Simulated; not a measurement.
# Ru2F4, PBE +U with spin-orbit coupling: a self-consistent calculation at fixed positions

Program: an electronic-structure code (development build), plane waves with its own PAW datasets. The cell is a known structure type with other elements put in, then strained and with its atoms displaced. It was generated, and needn't be a real material.

## Input

Lengths are in Å, energies in eV and positions fractional. Keys for the starting density, mixing and convergence are left out.

```yaml
crystal:
  lattice:
    - [4.344176, 0.07019, 0.121281]
    - [0.069425, 4.63299, 0.044114]
    - [-0.277837, 0.026144, 3.237884]
  atoms:
    - { symbol: Ru, position: [0.024345, 0.967566, 0.048997], spin: 2, spin_axis: [0.99948, 0.01615, 0.0279] }
    - { symbol: Ru, position: [0.500681, 0.493612, 0.455911], spin: 2, spin_axis: [0.99948, 0.01615, 0.0279] }
    - { symbol: F, position: [0.335214, 0.295662, 0.086194] }
    - { symbol: F, position: [0.19533, 0.774895, 0.430614] }
    - { symbol: F, position: [0.698981, 0.718802, 0.983388] }
    - { symbol: F, position: [0.805723, 0.21075, 0.516253] }
kpoints:
  mp_grid: { grid: [4, 4, 6], shift: [0.5, 0.0, 0.5] }
magnetization:
  noncollinear: true
  spin_orbit: true
scf:
  occupations: { method: gaussian, width: 0.1221 }
hamiltonian:
  pseudopotentials: { kind: paw_fr }
  xc: pbe
  hubbard:
    projectors: all-electron-ortho-atomic
    sites: [{ species: Ru, l: d, u_eff: 0.73 }]
basis:
  ecutwfc: 420
```

## Result

- Free energy: -14981.8116 eV per cell, -2496.9686 eV per atom (its zero depends on the PAW datasets)
- Energy extrapolated to zero smearing: -14981.8053 eV per cell
- Valence electrons: 60
- k-points at the start of the run: 96
- Spin: spinor wavefunctions
- Total spin moment of the cell: about (0.0, 0.1, -0.1) μB

Electrons near each atom are the smooth valence density's integral over a sphere (radii in Å: Ru 1.40, F 0.96). The spheres may overlap, only waves up to 11 Å⁻¹ are summed, and the values aren't ionic charges. The spin moments are the program's own, under a smooth weight round each atom that overlaps its neighbours', so an atom can show some of a neighbour's spin and they needn't add up to the total.

| Atom | Electrons | Spin moment (x, y, z), μB |
|---|---|---|
| Ru 1 | 16.35 | -0.04, 0.11, -0.03 |
| Ru 2 | 16.67 | 0.07, -0.01, -0.04 |
| F 3 | 6.99 | 0.01, -0.01, -0.01 |
| F 4 | 7.12 | -0.01, 0.02, 0.00 |
| F 5 | 6.83 | 0.00, 0.01, -0.01 |
| F 6 | 6.83 | 0.01, 0.01, -0.01 |

Eigenvalues of the Hubbard occupation matrices (spin and orbital together):

- Ru 1 4d: 0.26 0.28 0.28 0.37 0.91 0.93 0.94 0.95 0.98 0.98
- Ru 2 4d: 0.27 0.29 0.29 0.32 0.88 0.92 0.95 0.96 0.96 0.97

Long-wave Fourier components of the smooth valence density, as its integral over the cell times exp(-iG·r), in electrons:

| h k l | d, Å | Re | Im |
|---|---|---|---|
| 0 1 0 | 4.631 | -0.73 | 2.28 |
| 1 0 0 | 4.337 | -1.03 | -1.22 |
| 0 0 1 | 3.244 | -0.35 | -10.0 |
| 1 1 0 | 3.218 | 22.8 | 2.64 |
| 1 -1 0 | 3.115 | 20.7 | -4.08 |
| 0 1 1 | 2.680 | 12.4 | 3.38 |
| 1 0 -1 | 2.673 | 15.1 | -1.10 |
| 0 1 -1 | 2.635 | 12.1 | 2.88 |
| 1 0 1 | 2.528 | 3.36 | -0.25 |
| 1 1 -1 | 2.320 | -17.8 | 4.94 |
| 0 2 0 | 2.315 | -2.29 | 3.51 |
| 1 -1 -1 | 2.310 | 17.7 | 1.51 |
| 1 1 1 | 2.251 | -12.3 | -3.91 |
| 1 -1 1 | 2.189 | 11.9 | -7.19 |

This state isn't known to be the ground state.
